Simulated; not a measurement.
# Sr4Cu6S4O4, PBE: a self-consistent calculation at fixed positions

Program: an electronic-structure code (development build), plane waves with its own PAW datasets. The cell is a slab in vacuum. It was generated, and needn't be a real material.

## Input

Lengths are in Å, energies in eV and positions fractional. Keys for the starting density, mixing and convergence are left out.

```yaml
crystal:
  lattice:
    - [9.582402, 0.0, 0.0]
    - [0.897545, -3.872994, 0.0]
    - [0.0, 0.0, 25.07525488]
  atoms:
    - { symbol: Sr, position: [0.815234, 0.589728, 0.35150095] }
    - { symbol: Sr, position: [0.901409, 0.556287, 0.50699949] }
    - { symbol: Sr, position: [0.26248, 0.41328, 0.47858037] }
    - { symbol: Sr, position: [0.359336, 0.315413, 0.63524335] }
    - { symbol: Cu, position: [0.041689, 0.97865, 0.40973189] }
    - { symbol: Cu, position: [0.133606, 0.942418, 0.57199781] }
    - { symbol: S, position: [0.713628, 0.145844, 0.4409139] }
    - { symbol: S, position: [0.802086, 0.124529, 0.59988004] }
    - { symbol: S, position: [0.361559, 0.809337, 0.38721598] }
    - { symbol: S, position: [0.467034, 0.780423, 0.54411686] }
    - { symbol: Cu, position: [0.572078, 0.711305, 0.4547785] }
    - { symbol: Cu, position: [0.662192, 0.687422, 0.61210632] }
    - { symbol: Cu, position: [0.515002, 0.240354, 0.37625765] }
    - { symbol: Cu, position: [0.618487, 0.186402, 0.53165396] }
    - { symbol: O, position: [0.040552, 0.484834, 0.41535412] }
    - { symbol: O, position: [0.141268, 0.455819, 0.57452151] }
    - { symbol: O, position: [0.092504, 0.961509, 0.49353225] }
    - { symbol: O, position: [0.173206, 0.923102, 0.64849905] }
kpoints:
  mp_grid: { grid: [2, 5, 1], shift: [0.5, 0.5, 0.0] }
magnetization:
  spin_polarized: false
scf:
  occupations: { method: fermi_dirac }
hamiltonian:
  pseudopotentials: { kind: paw }
  xc: pbe
basis:
  ecutwfc: 420
efield:
  axis: 3
  dipole_correction: true
```

## Result

- Free energy: -59812.4295 eV per cell, -3322.9127 eV per atom (its zero depends on the PAW datasets)
- Energy extrapolated to zero smearing: -59812.2836 eV per cell
- Valence electrons: 202
- k-points at the start of the run: 5
- Spin: not polarised

Electrons near each atom are the smooth valence density's integral over a sphere (radii in Å: Sr 1.40, Cu 1.40, S 1.32, O 0.95). The spheres may overlap, only waves up to 11 Å⁻¹ are summed, and the values aren't ionic charges.

| Atom | Electrons |
|---|---|
| Sr 1 | 7.99 |
| Sr 2 | 8.02 |
| Sr 3 | 8.09 |
| Sr 4 | 8.02 |
| Cu 5 | 18.54 |
| Cu 6 | 18.85 |
| S 7 | 5.41 |
| S 8 | 5.25 |
| S 9 | 5.23 |
| S 10 | 5.38 |
| Cu 11 | 18.49 |
| Cu 12 | 18.35 |
| Cu 13 | 18.30 |
| Cu 14 | 18.53 |
| O 15 | 5.60 |
| O 16 | 5.58 |
| O 17 | 5.62 |
| O 18 | 5.45 |

Long-wave Fourier components of the smooth valence density, as its integral over the cell times exp(-iG·r), in electrons:

| h k l | d, Å | Re | Im |
|---|---|---|---|
| 0 0 1 | 25.075 | -170 | -2.51 |
| 0 0 2 | 12.538 | 92.6 | 2.95 |
| 1 0 0 | 9.335 | -14.6 | 7.51 |
| 1 0 1 | 8.748 | 17.3 | -5.30 |
| 1 0 -1 | 8.748 | 5.14 | -7.81 |
| 0 0 3 | 8.358 | -10.4 | -0.95 |
| 1 0 2 | 7.487 | -9.17 | 2.73 |
| 1 0 -2 | 7.487 | 2.32 | 6.08 |
| 0 0 4 | 6.269 | -40.1 | -2.29 |
| 1 0 3 | 6.227 | -3.38 | -1.53 |
| 1 0 -3 | 6.227 | -2.56 | -3.61 |
| 1 0 4 | 5.204 | 7.68 | 2.23 |
| 1 0 -4 | 5.204 | -2.76 | 2.53 |
| 0 0 5 | 5.015 | 47.5 | 5.18 |

This state isn't known to be the ground state.
